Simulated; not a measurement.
# Os, r2SCAN: a self-consistent calculation at fixed positions

Program: an electronic-structure code (development build), plane waves with its own PAW datasets. The system is an isolated atom, molecule or cluster in a periodic box.

## Input

Lengths are in Å, energies in eV and positions fractional. Keys for the starting density, mixing and convergence are left out.

```yaml
crystal:
  lattice:
    - [8.434635, 0.0, 0.0]
    - [0.0, 10.803909, 0.0]
    - [0.0, 0.0, 10.485197]
  atoms:
    - { symbol: Os, position: [0.958924, 0.376804, 0.368188] }
kpoints:
  mp_grid: { grid: [1, 1, 1], shift: [0.0, 0.0, 0.0] }
magnetization:
  spin_polarized: false
scf:
  occupations: { method: fermi_dirac }
  lower_state_search: "off"
hamiltonian:
  pseudopotentials: { kind: paw }
  xc: r2scan
basis:
  ecutwfc: 500
```

## Result

- Free energy: -11386.3247 eV per cell, -11386.3247 eV per atom (its zero depends on the PAW datasets)
- Energy extrapolated to zero smearing: -11385.9557 eV per cell
- Valence electrons: 16
- k-points at the start of the run: 1
- Spin: not polarised

Electrons near each atom are the smooth valence density's integral over a sphere (radii in Å: Os 1.40). The spheres may overlap, only waves up to 11 Å⁻¹ are summed, and the values aren't ionic charges.

| Atom | Electrons |
|---|---|
| Os 1 | 14.06 |

Long-wave Fourier components of the smooth valence density, as its integral over the cell times exp(-iG·r), in electrons:

| h k l | d, Å | Re | Im |
|---|---|---|---|
| 0 1 0 | 10.804 | -10.9 | -10.6 |
| 0 0 1 | 10.485 | -10.2 | -11.1 |
| 1 0 0 | 8.435 | 14.2 | 3.75 |
| 0 1 1 | 7.524 | -0.45 | 14.4 |
| 0 1 -1 | 7.524 | 14.4 | -0.78 |
| 1 1 0 | 6.649 | -7.17 | -12.0 |
| 1 -1 0 | 6.649 | -12.1 | 6.90 |
| 1 0 1 | 6.572 | -6.49 | -12.3 |
| 1 0 -1 | 6.572 | -11.7 | 7.52 |
| 1 1 1 | 5.615 | -3.79 | 12.7 |
| 1 1 -1 | 5.615 | 13.0 | 2.69 |
| 1 -1 1 | 5.615 | 12.6 | 4.08 |
| 1 -1 -1 | 5.615 | 2.98 | -12.9 |
| 0 2 0 | 5.402 | 0.30 | 13.1 |

A later search on this cell and these settings reached a state 328 meV per atom lower, so the state above isn't the ground state.
